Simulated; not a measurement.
# P2Cu2Sr, PBE: a self-consistent calculation at fixed positions

Program: an electronic-structure code (development build), plane waves with its own PAW datasets. The cell is a known structure type with other elements put in, at an estimated volume. It was generated, and needn't be a real material.

## Input

Lengths are in Å, energies in eV and positions fractional. Keys for the starting density, mixing and convergence are left out.

```yaml
crystal:
  lattice:
    - [0.0, 4.187472, 0.0]
    - [4.187472, 0.0, 0.0]
    - [2.093736, 2.093736, -5.144116]
  atoms:
    - { symbol: P, position: [0.388, 0.388, 0.224] }
    - { symbol: P, position: [0.612, 0.612, 0.776] }
    - { symbol: Cu, position: [0.75, 0.25, 0.5] }
    - { symbol: Cu, position: [0.25, 0.75, 0.5] }
    - { symbol: Sr, position: [0.0, 0.0, 0.0] }
kpoints:
  mp_grid: { grid: [5, 5, 4], shift: [0.0, 0.0, 0.0] }
magnetization:
  spin_polarized: false
scf:
  occupations: { method: tetrahedron }
  lower_state_search: "off"
hamiltonian:
  pseudopotentials: { kind: paw }
  xc: pbe
basis:
  ecutwfc: 420
```

## Result

- Free energy: -18308.5245 eV per cell, -3661.7049 eV per atom (its zero depends on the PAW datasets)
- Valence electrons: 58
- k-points at the start of the run: 33
- Spin: not polarised

Electrons near each atom are the smooth valence density's integral over a sphere (radii in Å: P 1.39, Cu 1.40, Sr 1.40). The spheres may overlap, only waves up to 11 Å⁻¹ are summed, and the values aren't ionic charges.

| Atom | Electrons |
|---|---|
| P 1 | 4.69 |
| P 2 | 4.69 |
| Cu 3 | 18.52 |
| Cu 4 | 18.52 |
| Sr 5 | 8.03 |

Long-wave Fourier components of the smooth valence density, as its integral over the cell times exp(-iG·r), in electrons:

| h k l | d, Å | Re | Im |
|---|---|---|---|
| 0 0 1 | 5.144 | -25.9 | 0.00 |
| 0 1 0 | 3.878 | 1.83 | 0.00 |
| 0 1 1 | 3.878 | 1.83 | 0.00 |
| 1 0 0 | 3.878 | 1.83 | 0.00 |
| 1 0 1 | 3.878 | 1.83 | 0.00 |
| 1 1 1 | 2.961 | -21.1 | 0.00 |
| 1 -1 0 | 2.961 | -21.1 | 0.00 |
| 0 1 2 | 2.653 | 5.29 | 0.00 |
| 0 1 -1 | 2.653 | 5.29 | 0.00 |
| 1 0 2 | 2.653 | 5.29 | 0.00 |
| 1 0 -1 | 2.653 | 5.29 | 0.00 |
| 0 0 2 | 2.572 | 28.2 | 0.00 |
| 1 1 0 | 2.566 | 31.0 | 0.00 |
| 1 1 2 | 2.566 | 31.0 | 0.00 |

This state isn't known to be the ground state.
